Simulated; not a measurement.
# PbS4CSe, PBE: a self-consistent calculation at fixed positions

Program: an electronic-structure code (development build), plane waves with its own PAW datasets. The cell is a crystal's, with a point defect. It was generated, and needn't be a real material.

## Input

Lengths are in Å, energies in eV and positions fractional. Keys for the starting density, mixing and convergence are left out.

```yaml
crystal:
  lattice:
    - [-0.002167, -0.00219, 4.586785]
    - [6.092692, -6.224897, 2.293423]
    - [5.709279, 5.839319, -2.299168]
  atoms:
    - { symbol: Pb, position: [0.978306, 0.981762, 0.006422] }
    - { symbol: S, position: [0.421376, 0.017382, 0.261293] }
    - { symbol: S, position: [0.553608, 0.268066, 0.986215] }
    - { symbol: S, position: [0.133341, 0.972599, 0.709979] }
    - { symbol: S, position: [0.861014, 0.727659, 0.008458] }
    - { symbol: C, position: [0.750851, 0.495535, 0.491226] }
    - { symbol: Se, position: [0.103065, 0.45382, 0.26647] }
kpoints:
  mp_grid: { grid: [4, 2, 3], shift: [0.0, 0.5, 0.5] }
magnetization:
  spin_polarized: true
scf:
  occupations: { method: methfessel_paxton, width: 0.0302 }
hamiltonian:
  pseudopotentials: { kind: paw }
  xc: pbe
total_charge: 1
basis:
  ecutwfc: 420
```

## Result

- Free energy: -21220.3744 eV per cell, -3031.4821 eV per atom (its zero depends on the PAW datasets)
- Energy extrapolated to zero smearing: -21220.3741 eV per cell
- Valence electrons: 57
- k-points at the start of the run: 12
- Spin: collinear
- Total spin moment of the cell: about 4.7 μB

Electrons near each atom are the smooth valence density's integral over a sphere (radii in Å: Pb 1.40, S 1.32, C 1.06, Se 1.40). The spheres may overlap, only waves up to 11 Å⁻¹ are summed, and the values aren't ionic charges. The spin moments are the program's own, from other spheres that don't overlap.

| Atom | Electrons | Spin moment, μB |
|---|---|---|
| Pb 1 | 11.88 | -0.02 |
| S 2 | 4.84 | 0.74 |
| S 3 | 4.75 | 0.94 |
| S 4 | 4.75 | 1.02 |
| S 5 | 4.90 | 0.50 |
| C 6 | 2.79 | 1.07 |
| Se 7 | 14.33 | -0.59 |

Long-wave Fourier components of the smooth valence density, as its integral over the cell times exp(-iG·r), in electrons:

| h k l | d, Å | Re | Im |
|---|---|---|---|
| 0 1 0 | 8.708 | 3.75 | -2.61 |
| 0 0 1 | 8.163 | 16.2 | -15.5 |
| 0 1 -1 | 6.021 | 18.0 | -11.3 |
| 0 1 1 | 5.892 | 8.70 | 14.6 |
| 0 2 0 | 4.354 | 23.1 | 9.70 |
| 1 1 -1 | 4.288 | 3.48 | -7.42 |
| 1 0 0 | 4.285 | 17.9 | -4.07 |
| 1 0 -1 | 4.276 | 13.5 | 9.46 |
| 1 1 0 | 4.273 | -4.60 | 5.77 |
| 0 0 2 | 4.082 | 0.32 | 1.09 |
| 0 2 -1 | 3.877 | -7.41 | 11.9 |
| 0 2 1 | 3.808 | 2.23 | -10.2 |
| 0 1 -2 | 3.727 | 8.58 | 8.80 |
| 0 1 2 | 3.665 | 12.6 | -0.29 |

This state isn't known to be the ground state.
